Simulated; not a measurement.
# O6Ba2YRu, a composed functional: a self-consistent calculation at fixed positions

Program: an electronic-structure code (development build), plane waves with its own PAW datasets. The cell is a slab in vacuum. It was generated, and needn't be a real material.

## Input

Lengths are in Å, energies in eV and positions fractional. Keys for the starting density, mixing and convergence are left out.

```yaml
crystal:
  lattice:
    - [6.002651, 0.0, 0.0]
    - [0.031209, -8.449498, 0.0]
    - [0.0, 0.0, 15.112549]
  atoms:
    - { symbol: O, position: [0.379181, 0.643288, 0.153581] }
    - { symbol: O, position: [0.637289, 0.379012, 0.048199] }
    - { symbol: O, position: [0.385621, 0.129108, 0.150982] }
    - { symbol: O, position: [0.610434, 0.887158, 0.055411] }
    - { symbol: O, position: [0.151927, 0.875422, 0.058728] }
    - { symbol: O, position: [0.128345, 0.383888, 0.042715] }
    - { symbol: Ba, position: [0.879164, 0.631933, 0.147742] }
    - { symbol: Ba, position: [0.886233, 0.135333, 0.153683] }
    - { symbol: "Y", position: [0.387605, 0.385831, 0.150766] }
    - { symbol: Ru, position: [0.382012, 0.879428, 0.148536] }
kpoints:
  mp_grid: { grid: [3, 2, 1], shift: [0.0, 0.5, 0.0] }
magnetization:
  spin_polarized: false
scf:
  occupations: { method: fermi_dirac }
  lower_state_search: "off"
hamiltonian:
  pseudopotentials: { kind: paw }
  xc: { exchange: r2scan, correlation: pbe }
basis:
  ecutwfc: 500
```

## Result

- Free energy: -25084.2117 eV per cell, -2508.4212 eV per atom (its zero depends on the PAW datasets)
- Energy extrapolated to zero smearing: -25084.0171 eV per cell
- Valence electrons: 83
- k-points at the start of the run: 3
- Spin: not polarised

Electrons near each atom are the smooth valence density's integral over a sphere (radii in Å: O 0.95, Ba 1.40, Y 1.40, Ru 1.40). The spheres may overlap, only waves up to 11 Å⁻¹ are summed, and the values aren't ionic charges.

| Atom | Electrons |
|---|---|
| O 1 | 5.65 |
| O 2 | 5.47 |
| O 3 | 5.61 |
| O 4 | 5.46 |
| O 5 | 5.48 |
| O 6 | 5.42 |
| Ba 7 | 7.30 |
| Ba 8 | 7.29 |
| Y 9 | 9.16 |
| Ru 10 | 15.20 |

Long-wave Fourier components of the smooth valence density, as its integral over the cell times exp(-iG·r), in electrons:

| h k l | d, Å | Re | Im |
|---|---|---|---|
| 0 0 1 | 15.113 | 56.5 | -53.2 |
| 0 1 0 | 8.450 | 3.61 | 3.89 |
| 0 0 2 | 7.556 | 3.00 | -63.1 |
| 0 1 1 | 7.375 | 5.41 | -1.49 |
| 0 1 -1 | 7.375 | -1.89 | 5.82 |
| 1 0 0 | 6.003 | -15.8 | -14.1 |
| 0 1 2 | 5.633 | 2.52 | -5.99 |
| 0 1 -2 | 5.633 | -6.74 | 2.68 |
| 1 0 1 | 5.579 | -20.3 | 4.00 |
| 1 0 -1 | 5.579 | 1.57 | -20.7 |
| 0 0 3 | 5.037 | -30.4 | -31.7 |
| 1 1 0 | 4.902 | 0.03 | -6.93 |
| 1 -1 0 | 4.885 | -7.93 | 0.06 |
| 1 0 2 | 4.700 | -8.43 | 17.7 |

This state isn't known to be the ground state.
